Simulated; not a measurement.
# LaRh, r2SCAN: a self-consistent calculation at fixed positions

Program: an electronic-structure code (development build), plane waves with its own PAW datasets. The cell is a known structure type with other elements put in, at an estimated volume. It was generated, and needn't be a real material.

## Input

Lengths are in Å, energies in eV and positions fractional. Keys for the starting density, mixing and convergence are left out.

```yaml
crystal:
  lattice:
    - [3.583047, 0.0, 0.0]
    - [0.0, 3.583047, 0.0]
    - [0.0, 0.0, 3.583047]
  atoms:
    - { symbol: La, position: [0.5, 0.5, 0.5] }
    - { symbol: Rh, position: [0.0, 0.0, 0.0] }
kpoints:
  mp_grid: { grid: [5, 5, 5], shift: [0.0, 0.0, 0.0] }
magnetization:
  spin_polarized: false
scf:
  occupations: { method: cold, width: 0.024 }
  lower_state_search: "off"
hamiltonian:
  pseudopotentials: { kind: paw }
  xc: r2scan
basis:
  ecutwfc: 500
```

## Result

- Free energy: -12681.3527 eV per cell, -6340.6764 eV per atom (its zero depends on the PAW datasets)
- Energy extrapolated to zero smearing: -12681.3527 eV per cell
- Valence electrons: 28
- k-points at the start of the run: 10
- Spin: not polarised

Electrons near each atom are the smooth valence density's integral over a sphere (radii in Å: La 1.40, Rh 1.40). The spheres may overlap, only waves up to 11 Å⁻¹ are summed, and the values aren't ionic charges.

| Atom | Electrons |
|---|---|
| La 1 | 8.29 |
| Rh 2 | 16.26 |

Long-wave Fourier components of the smooth valence density, as the integral over the cell of the density times exp(-iG·r), in electrons:

| h k l | d, Å | Re | Im |
|---|---|---|---|
| 0 0 1 | 3.583 | 7.10 | 0.00 |
| 0 1 0 | 3.583 | 7.10 | 0.00 |
| 1 0 0 | 3.583 | 7.10 | 0.00 |
| 0 1 1 | 2.534 | 12.0 | 0.00 |
| 0 1 -1 | 2.534 | 12.0 | 0.00 |
| 1 0 1 | 2.534 | 12.0 | 0.00 |
| 1 0 -1 | 2.534 | 12.0 | 0.00 |
| 1 1 0 | 2.534 | 12.0 | 0.00 |
| 1 -1 0 | 2.534 | 12.0 | 0.00 |
| 1 1 1 | 2.069 | 5.29 | 0.00 |
| 1 1 -1 | 2.069 | 5.29 | 0.00 |
| 1 -1 1 | 2.069 | 5.29 | 0.00 |
| 1 -1 -1 | 2.069 | 5.29 | 0.00 |
| 0 0 2 | 1.792 | 6.28 | 0.00 |

This state isn't known to be the ground state.
